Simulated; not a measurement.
# BaSnAg2Se4, PBEsol: a self-consistent calculation at fixed positions

Program: an electronic-structure code (development build), plane waves with its own PAW datasets. The cell is a slab in vacuum. It was generated, and needn't be a real material.

## Input

Lengths are in Å, energies in eV and positions fractional. Keys for the starting density, mixing and convergence are left out.

```yaml
crystal:
  lattice:
    - [6.619108, 0.0, 0.0]
    - [-2.776147, 5.982635, 0.0]
    - [0.0, 0.0, 15.68873]
  atoms:
    - { symbol: Ba, position: [0.913423, 0.103907, 0.079454] }
    - { symbol: Sn, position: [0.191041, 0.834387, 0.259505] }
    - { symbol: Ag, position: [0.797323, 0.215451, 0.333739] }
    - { symbol: Ag, position: [0.561103, 0.419353, 0.188765] }
    - { symbol: Se, position: [0.211799, 0.235039, 0.271212] }
    - { symbol: Se, position: [0.969675, 0.63089, 0.120696] }
    - { symbol: Se, position: [0.575709, 0.869908, 0.246399] }
    - { symbol: Se, position: [0.442345, 0.181627, 0.029524] }
kpoints:
  mp_grid: { grid: [3, 3, 1], shift: [0.0, 0.5, 0.0] }
magnetization:
  spin_polarized: false
scf:
  occupations: { method: gaussian, width: 0.011 }
  lower_state_search: "off"
hamiltonian:
  pseudopotentials: { kind: paw }
  xc: pbesol
basis:
  ecutwfc: 420
```

## Result

- Free energy: -48554.9438 eV per cell, -6069.3680 eV per atom (its zero depends on the PAW datasets)
- Energy extrapolated to zero smearing: -48554.9435 eV per cell
- Valence electrons: 126
- k-points at the start of the run: 5
- Spin: not polarised

Electrons near each atom are the smooth valence density's integral over a sphere (radii in Å: Ba 1.40, Sn 1.40, Ag 1.40, Se 1.40). The spheres may overlap, only waves up to 11 Å⁻¹ are summed, and the values aren't ionic charges.

| Atom | Electrons |
|---|---|
| Ba 1 | 7.28 |
| Sn 2 | 12.23 |
| Ag 3 | 17.87 |
| Ag 4 | 17.96 |
| Se 5 | 14.98 |
| Se 6 | 14.91 |
| Se 7 | 15.02 |
| Se 8 | 14.77 |

Long-wave Fourier components of the smooth valence density, as its integral over the cell times exp(-iG·r), in electrons:

| h k l | d, Å | Re | Im |
|---|---|---|---|
| 0 0 1 | 15.689 | 30.4 | -96.7 |
| 0 0 2 | 7.844 | -44.3 | -19.6 |
| 1 0 0 | 6.004 | -9.26 | 5.30 |
| 0 1 0 | 5.983 | 7.88 | -25.3 |
| 1 0 1 | 5.607 | -2.83 | 2.25 |
| 1 0 -1 | 5.607 | -11.4 | -8.18 |
| 0 1 1 | 5.590 | -16.5 | -5.84 |
| 0 1 -1 | 5.590 | 8.50 | 1.28 |
| 1 -1 0 | 5.569 | -6.98 | -18.1 |
| 1 -1 1 | 5.248 | -0.79 | -21.4 |
| 1 -1 -1 | 5.248 | 11.2 | -29.4 |
| 0 0 3 | 5.230 | 11.2 | 19.6 |
| 1 0 2 | 4.768 | 4.30 | 4.86 |
| 1 0 -2 | 4.768 | 5.45 | -1.10 |

This state isn't known to be the ground state.
